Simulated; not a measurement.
# Rb2B4Li, a composed functional: a self-consistent calculation at fixed positions

Program: an electronic-structure code (development build), plane waves with its own PAW datasets. The cell is a known structure type with other elements put in, at an estimated volume. It was generated, and needn't be a real material.

## Input

Lengths are in Å, energies in eV and positions fractional. Keys for the starting density, mixing and convergence are left out.

```yaml
crystal:
  lattice:
    - [0.0, 4.30323, 0.0]
    - [4.30323, 0.0, 0.0]
    - [2.151615, 2.151615, -7.094264]
  atoms:
    - { symbol: Rb, position: [0.3496, 0.3496, 0.3008] }
    - { symbol: Rb, position: [0.6504, 0.6504, 0.6992] }
    - { symbol: B, position: [0.1548, 0.1548, 0.6904] }
    - { symbol: B, position: [0.8452, 0.8452, 0.3096] }
    - { symbol: Li, position: [0.0, 0.0, 0.0] }
    - { symbol: B, position: [0.5, 0.0, 0.0] }
    - { symbol: B, position: [0.0, 0.5, 0.0] }
kpoints:
  mp_grid: { grid: [3, 3, 2], shift: [0, 0, 0] }
magnetization:
  spin_polarized: false
scf:
  occupations: { method: methfessel_paxton, width: 0.0506 }
hamiltonian:
  pseudopotentials: { kind: paw }
  xc: { preset: r2scan0, exx: 0.249 }
basis:
  ecutwfc: 500
```

## Result

The hybrid ran on the mesh above. Its free energy and density were then corrected to a 5×5×3 mesh, by adding the change that an r2SCAN run showed between the two meshes.

- Free energy: -7370.0534 eV per cell, -1052.8648 eV per atom (its zero depends on the PAW datasets)
- Valence electrons: 33
- k-points at the start of the run: 8
- Spin: not polarised

Electrons near each atom are the smooth valence density's integral over a sphere (radii in Å: Rb 1.40, B 1.15, Li 1.40). The spheres may overlap, only waves up to 11 Å⁻¹ are summed, and the values aren't ionic charges.

| Atom | Electrons |
|---|---|
| Rb 1 | 7.58 |
| Rb 2 | 7.58 |
| B 3 | 2.08 |
| B 4 | 2.08 |
| Li 5 | 3.63 |
| B 6 | 2.11 |
| B 7 | 2.11 |

Long-wave Fourier components of the smooth valence density, as its integral over the cell times exp(-iG·r), in electrons:

| h k l | d, Å | Re | Im |
|---|---|---|---|
| 0 0 1 | 7.094 | 1.31 | 0.00 |
| 0 1 0 | 4.118 | -2.31 | 0.00 |
| 0 1 1 | 4.118 | -2.31 | 0.00 |
| 1 0 0 | 4.118 | -2.31 | 0.00 |
| 1 0 1 | 4.118 | -2.31 | 0.00 |
| 0 0 2 | 3.547 | -5.12 | 0.00 |
| 0 1 2 | 3.183 | 7.96 | 0.00 |
| 0 1 -1 | 3.183 | 7.96 | 0.00 |
| 1 0 2 | 3.183 | 7.96 | 0.00 |
| 1 0 -1 | 3.183 | 7.96 | 0.00 |
| 1 1 1 | 3.043 | 10.5 | 0.00 |
| 1 -1 0 | 3.043 | 10.4 | 0.00 |
| 1 1 0 | 2.796 | -3.55 | 0.00 |
| 1 1 2 | 2.796 | -3.55 | 0.00 |

This state isn't known to be the ground state.
